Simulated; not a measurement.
# Br3ClLi2, LC-ωPBE: a self-consistent calculation at fixed positions

Program: an electronic-structure code (development build), plane waves with its own PAW datasets. The cell is a crystal's, with a point defect. It was generated, and needn't be a real material.

## Input

Lengths are in Å, energies in eV and positions fractional. Keys for the starting density, mixing and convergence are left out.

```yaml
crystal:
  lattice:
    - [-1.0e-06, 4.056425, 4.056417]
    - [4.056438, -3.0e-06, 4.056419]
    - [4.056427, 4.056416, 8.0e-06]
  atoms:
    - { symbol: Br, position: [0.590347, 0.619466, 0.639101] }
    - { symbol: Cl, position: [0.085791, 0.655228, 0.621581] }
    - { symbol: Br, position: [0.587387, 0.626346, 0.157496] }
    - { symbol: Br, position: [0.662613, 0.107459, 0.604615] }
    - { symbol: Li, position: [0.98911, 0.976436, 0.03272] }
    - { symbol: Li, position: [0.259071, 0.220879, 0.273663] }
kpoints:
  mp_grid: { grid: [2, 2, 2], shift: [0, 0, 0] }
magnetization:
  spin_polarized: false
scf:
  occupations: { method: fermi_dirac }
hamiltonian:
  pseudopotentials: { kind: paw }
  xc: lc_wpbe
total_charge: -1
basis:
  ecutwfc: 420
```

## Result

The hybrid ran on the mesh above. Its free energy and density were then corrected to a 4×4×4 mesh, by adding the change that a PBE run showed between the two meshes.

- Free energy: -9836.5913 eV per cell, -1639.4319 eV per atom (its zero depends on the PAW datasets)
- Valence electrons: 35
- k-points at the start of the run: 8
- Spin: not polarised

Electrons near each atom are the smooth valence density's integral over a sphere (radii in Å: Br 1.40, Cl 1.28, Li 1.40). The spheres may overlap, only waves up to 11 Å⁻¹ are summed, and the values aren't ionic charges.

| Atom | Electrons |
|---|---|
| Br 1 | 6.17 |
| Cl 2 | 6.46 |
| Br 3 | 6.17 |
| Br 4 | 6.40 |
| Li 5 | 2.18 |
| Li 6 | 2.18 |

Long-wave Fourier components of the smooth valence density, as its integral over the cell times exp(-iG·r), in electrons:

| h k l | d, Å | Re | Im |
|---|---|---|---|
| 0 1 0 | 4.684 | -3.73 | 6.53 |
| 1 0 0 | 4.684 | -4.33 | 4.72 |
| 1 1 1 | 4.684 | -5.62 | -5.32 |
| 0 0 1 | 4.684 | -6.78 | 4.13 |
| 0 1 1 | 4.056 | -1.20 | -0.87 |
| 1 0 1 | 4.056 | -1.33 | 0.51 |
| 1 1 0 | 4.056 | 2.32 | 1.14 |
| 1 -1 0 | 2.868 | 2.70 | 0.06 |
| 1 2 1 | 2.868 | 3.95 | -0.53 |
| 1 1 2 | 2.868 | 3.89 | 0.33 |
| 2 1 1 | 2.868 | 2.79 | -2.01 |
| 1 0 -1 | 2.868 | 2.55 | -1.35 |
| 0 1 -1 | 2.868 | 3.69 | 0.49 |
| 0 2 1 | 2.446 | 4.12 | 4.75 |

This state isn't known to be the ground state.
